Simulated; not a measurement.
# LuK2, a composed functional: a self-consistent calculation at fixed positions

Program: an electronic-structure code (development build), plane waves with its own PAW datasets. The cell is a known structure type with other elements put in, at an estimated volume. It was generated, and needn't be a real material.

## Input

Lengths are in Å, energies in eV and positions fractional. Keys for the starting density, mixing and convergence are left out.

```yaml
crystal:
  lattice:
    - [0.0, 3.527596, 3.527596]
    - [3.527596, 0.0, 3.527596]
    - [3.527596, 3.527596, 0.0]
  atoms:
    - { symbol: Lu, position: [0.0, 0.0, 0.0] }
    - { symbol: K, position: [0.25, 0.25, 0.25] }
    - { symbol: K, position: [0.75, 0.75, 0.75] }
kpoints:
  mp_grid: { grid: [5, 5, 5], shift: [0.0, 0.0, 0.0] }
magnetization:
  spin_polarized: false
scf:
  occupations: { method: methfessel_paxton, width: 0.0831 }
  lower_state_search: "off"
hamiltonian:
  pseudopotentials: { kind: paw }
  xc: { exchange: { rpbe: 0.52, b88: 0.48 }, correlation: lda }
basis:
  ecutwfc: 420
```

## Result

- Free energy: -17956.8330 eV per cell, -5985.6110 eV per atom (its zero depends on the PAW datasets)
- Energy extrapolated to zero smearing: -17956.8331 eV per cell
- Valence electrons: 43
- k-points at the start of the run: 10
- Spin: not polarised

Electrons near each atom are the smooth valence density's integral over a sphere (radii in Å: Lu 1.40, K 1.40). The spheres may overlap, only waves up to 11 Å⁻¹ are summed, and the values aren't ionic charges.

| Atom | Electrons |
|---|---|
| Lu 1 | 23.07 |
| K 2 | 8.08 |
| K 3 | 8.08 |

Long-wave Fourier components of the smooth valence density, as its integral over the cell times exp(-iG·r), in electrons:

| h k l | d, Å | Re | Im |
|---|---|---|---|
| 0 1 0 | 4.073 | 19.8 | 0.00 |
| 1 0 0 | 4.073 | 19.8 | 0.00 |
| 0 0 1 | 4.073 | 19.8 | 0.00 |
| 1 1 1 | 4.073 | 19.8 | 0.00 |
| 0 1 1 | 3.528 | 7.40 | 0.00 |
| 1 0 1 | 3.528 | 7.40 | 0.00 |
| 1 1 0 | 3.528 | 7.40 | 0.00 |
| 1 -1 0 | 2.494 | 23.6 | 0.00 |
| 0 1 -1 | 2.494 | 23.6 | 0.00 |
| 1 0 -1 | 2.494 | 23.6 | 0.00 |
| 1 1 2 | 2.494 | 23.6 | 0.00 |
| 1 2 1 | 2.494 | 23.6 | 0.00 |
| 2 1 1 | 2.494 | 23.6 | 0.00 |
| 1 -1 1 | 2.127 | 13.4 | 0.00 |

This state isn't known to be the ground state.
